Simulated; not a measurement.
# Al2N6Ti8, a composed functional: a self-consistent calculation at fixed positions

Program: an electronic-structure code (development build), plane waves with its own PAW datasets. The cell is disordered. It was generated, and needn't be a real material.

## Input

Lengths are in Å, energies in eV and positions fractional. Keys for the starting density, mixing and convergence are left out.

```yaml
crystal:
  lattice:
    - [6.244547, 0.536244, 0.295899]
    - [0.489369, 5.61221, 0.283259]
    - [-0.092991, -0.844335, 5.721843]
  atoms:
    - { symbol: Al, position: [0.619703, 0.121531, 0.184443] }
    - { symbol: Al, position: [0.527325, 0.646355, 0.788031] }
    - { symbol: "N", position: [0.850508, 0.012874, 0.948314] }
    - { symbol: "N", position: [0.979192, 0.721478, 0.583866] }
    - { symbol: Ti, position: [0.674751, 0.97492, 0.629935] }
    - { symbol: Ti, position: [0.756288, 0.387046, 0.493321] }
    - { symbol: Ti, position: [0.261612, 0.469619, 0.426387] }
    - { symbol: Ti, position: [0.837511, 0.396329, 0.036343] }
    - { symbol: Ti, position: [0.527967, 0.732106, 0.251512] }
    - { symbol: Ti, position: [0.149496, 0.756635, 0.897856] }
    - { symbol: Ti, position: [0.121546, 0.18159, 0.710972] }
    - { symbol: Ti, position: [0.99966, 0.971125, 0.312051] }
    - { symbol: "N", position: [0.937155, 0.611712, 0.324097] }
    - { symbol: "N", position: [0.830841, 0.675072, 0.807164] }
    - { symbol: "N", position: [0.3593, 0.878091, 0.576483] }
    - { symbol: "N", position: [0.192689, 0.42207, 0.059182] }
kpoints:
  mp_grid: { grid: [3, 3, 3], shift: [0.0, 0.0, 0.0] }
magnetization:
  spin_polarized: false
scf:
  occupations: { method: tetrahedron }
  lower_state_search: "off"
hamiltonian:
  pseudopotentials: { kind: paw }
  xc: { exchange: r2scan, correlation: pbesol }
basis:
  ecutwfc: 500
```

## Result

- Free energy: -23461.4695 eV per cell, -1466.3418 eV per atom (its zero depends on the PAW datasets)
- Valence electrons: 132
- k-points at the start of the run: 14
- Spin: not polarised

Electrons near each atom are the smooth valence density's integral over a sphere (radii in Å: Al 1.40, N 1.02, Ti 1.40). The spheres may overlap, only waves up to 11 Å⁻¹ are summed, and the values aren't ionic charges.

| Atom | Electrons |
|---|---|
| Al 1 | 2.75 |
| Al 2 | 2.95 |
| N 3 | 4.96 |
| N 4 | 5.06 |
| Ti 5 | 11.31 |
| Ti 6 | 11.39 |
| Ti 7 | 11.03 |
| Ti 8 | 11.39 |
| Ti 9 | 11.13 |
| Ti 10 | 11.26 |
| Ti 11 | 11.02 |
| Ti 12 | 11.16 |
| N 13 | 4.97 |
| N 14 | 5.02 |
| N 15 | 4.90 |
| N 16 | 4.72 |

Long-wave Fourier components of the smooth valence density, as its integral over the cell times exp(-iG·r), in electrons:

| h k l | d, Å | Re | Im |
|---|---|---|---|
| 1 0 0 | 6.175 | 22.8 | 8.44 |
| 0 0 1 | 5.754 | -13.3 | 0.75 |
| 0 1 0 | 5.526 | -4.52 | 11.5 |
| 1 1 0 | 4.535 | 4.88 | -3.89 |
| 1 0 1 | 4.287 | 9.74 | 4.95 |
| 0 1 -1 | 4.205 | -5.93 | -10.2 |
| 1 0 -1 | 4.136 | 6.03 | -6.04 |
| 1 -1 0 | 3.799 | -3.54 | 8.88 |
| 0 1 1 | 3.797 | 0.04 | 13.3 |
| 1 1 -1 | 3.665 | 6.44 | 4.27 |
| 1 1 1 | 3.466 | 0.61 | -10.5 |
| 1 -1 1 | 3.313 | 0.52 | -6.21 |
| 2 0 0 | 3.088 | -10.1 | -4.94 |
| 1 -1 -1 | 3.044 | -9.20 | 0.55 |

This state isn't known to be the ground state.
